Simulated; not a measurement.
# Dy2As4Cu2, PBE: a self-consistent calculation at fixed positions

Program: an electronic-structure code (development build), plane waves with its own PAW datasets. The cell is disordered. It was generated, and needn't be a real material.

## Input

Lengths are in Å, energies in eV and positions fractional. Keys for the starting density, mixing and convergence are left out.

```yaml
crystal:
  lattice:
    - [4.784226, 0.168679, -0.31412]
    - [-0.178335, 5.81565, 0.664257]
    - [-0.749821, 0.110108, 5.465071]
  atoms:
    - { symbol: Dy, position: [0.712775, 0.133093, 0.936212] }
    - { symbol: Dy, position: [0.997303, 0.767811, 0.669175] }
    - { symbol: As, position: [0.030085, 0.483728, 0.294047] }
    - { symbol: As, position: [0.441684, 0.928546, 0.445331] }
    - { symbol: As, position: [0.492838, 0.544939, 0.6412] }
    - { symbol: As, position: [0.153061, 0.27337, 0.705404] }
    - { symbol: Cu, position: [0.515478, 0.679571, 0.041269] }
    - { symbol: Cu, position: [0.567736, 0.317477, 0.338926] }
kpoints:
  mp_grid: { grid: [4, 3, 4], shift: [0.0, 0.5, 0.0] }
magnetization:
  spin_polarized: false
scf:
  occupations: { method: fermi_dirac }
  lower_state_search: "off"
hamiltonian:
  pseudopotentials: { kind: paw }
  xc: pbe
basis:
  ecutwfc: 420
```

## Result

- Free energy: -53879.0062 eV per cell, -6734.8758 eV per atom (its zero depends on the PAW datasets)
- Energy extrapolated to zero smearing: -53878.2986 eV per cell
- Valence electrons: 138
- k-points at the start of the run: 26
- Spin: not polarised

Electrons near each atom are the smooth valence density's integral over a sphere (radii in Å: Dy 1.40, As 1.40, Cu 1.40). The spheres may overlap, only waves up to 11 Å⁻¹ are summed, and the values aren't ionic charges.

| Atom | Electrons |
|---|---|
| Dy 1 | 18.02 |
| Dy 2 | 18.13 |
| As 3 | 14.20 |
| As 4 | 14.27 |
| As 5 | 14.63 |
| As 6 | 14.41 |
| Cu 7 | 18.50 |
| Cu 8 | 18.81 |

Long-wave Fourier components of the smooth valence density, as its integral over the cell times exp(-iG·r), in electrons:

| h k l | d, Å | Re | Im |
|---|---|---|---|
| 0 1 0 | 5.800 | -17.1 | -0.80 |
| 0 0 1 | 5.354 | -12.8 | 7.91 |
| 1 0 0 | 4.699 | -24.5 | 6.88 |
| 0 1 1 | 4.237 | -2.18 | 11.1 |
| 1 0 -1 | 3.947 | -11.8 | 0.43 |
| 1 1 0 | 3.697 | 8.48 | 6.73 |
| 0 1 -1 | 3.688 | 13.7 | -8.53 |
| 1 -1 0 | 3.607 | -5.96 | 5.84 |
| 1 -1 -1 | 3.394 | 6.92 | 3.70 |
| 1 0 1 | 3.225 | 0.59 | 33.5 |
| 1 1 -1 | 3.147 | 17.1 | -9.98 |
| 1 1 1 | 2.947 | 4.55 | -1.43 |
| 0 2 0 | 2.900 | -17.3 | -2.60 |
| 0 2 1 | 2.712 | 4.31 | -46.5 |

This state isn't known to be the ground state.
